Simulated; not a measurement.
# Pd4Ce2In2, PBE: a self-consistent calculation at fixed positions

Program: an electronic-structure code (development build), plane waves with its own PAW datasets. The cell is strained, with displaced atoms. It was generated, and needn't be a real material.

## Input

Lengths are in Å, energies in eV and positions fractional. Keys for the starting density, mixing and convergence are left out.

```yaml
crystal:
  lattice:
    - [2.348113, 4.097168, 0.059314]
    - [-2.436582, 4.148246, 0.050926]
    - [0.016674, 0.126512, 9.183884]
  atoms:
    - { symbol: Pd, position: [0.340818, 0.329157, 0.567381] }
    - { symbol: Pd, position: [0.695745, 0.673542, 0.069075] }
    - { symbol: Pd, position: [0.362545, 0.28105, 0.925305] }
    - { symbol: Pd, position: [0.668857, 0.652422, 0.417758] }
    - { symbol: Ce, position: [0.271671, 0.388193, 0.239207] }
    - { symbol: Ce, position: [0.696908, 0.656687, 0.741609] }
    - { symbol: In, position: [0.013409, 0.971802, 0.01331] }
    - { symbol: In, position: [0.994612, 0.969969, 0.494] }
kpoints:
  mp_grid: { grid: [5, 4, 2], shift: [0.0, 0.0, 0.5] }
magnetization:
  spin_polarized: true
scf:
  occupations: { method: fermi_dirac, width: 0.0214 }
hamiltonian:
  pseudopotentials: { kind: paw }
  xc: pbe
basis:
  ecutwfc: 420
```

## Result

- Free energy: -52243.3352 eV per cell, -6530.4169 eV per atom (its zero depends on the PAW datasets)
- Energy extrapolated to zero smearing: -52243.3213 eV per cell
- Valence electrons: 122
- k-points at the start of the run: 20
- Spin: collinear
- Total spin moment of the cell: about 1.8 μB

Electrons near each atom are the smooth valence density's integral over a sphere (radii in Å: Pd 1.40, Ce 1.40, In 1.40). The spheres may overlap, only waves up to 11 Å⁻¹ are summed, and the values aren't ionic charges. The spin moments are the program's own, from other spheres that don't overlap.

| Atom | Electrons | Spin moment, μB |
|---|---|---|
| Pd 1 | 17.26 | 0.00 |
| Pd 2 | 17.34 | -0.01 |
| Pd 3 | 17.26 | -0.01 |
| Pd 4 | 17.27 | -0.01 |
| Ce 5 | 9.32 | 0.68 |
| Ce 6 | 9.26 | 0.82 |
| In 7 | 11.57 | 0.01 |
| In 8 | 11.53 | 0.01 |

Long-wave Fourier components of the smooth valence density, as its integral over the cell times exp(-iG·r), in electrons:

| h k l | d, Å | Re | Im |
|---|---|---|---|
| 0 0 1 | 9.181 | 0.43 | -2.35 |
| 0 0 2 | 4.591 | 40.5 | -0.50 |
| 0 1 0 | 4.176 | -14.9 | 2.56 |
| 1 1 0 | 4.121 | -20.7 | 3.73 |
| 1 0 0 | 4.099 | -12.8 | 2.22 |
| 0 1 1 | 3.817 | 17.0 | 2.51 |
| 1 1 1 | 3.798 | -14.2 | -1.46 |
| 0 1 -1 | 3.787 | -7.90 | -3.29 |
| 1 0 1 | 3.767 | 8.88 | -3.42 |
| 1 1 -1 | 3.722 | 4.87 | 0.96 |
| 1 0 -1 | 3.720 | -7.99 | 4.79 |
| 1 1 2 | 3.109 | 7.54 | 3.57 |
| 0 1 2 | 3.105 | 10.6 | 0.66 |
| 1 0 2 | 3.084 | 2.26 | -3.44 |

This state isn't known to be the ground state. An open f shell has many self-consistent states, and a run often ends in a higher one.
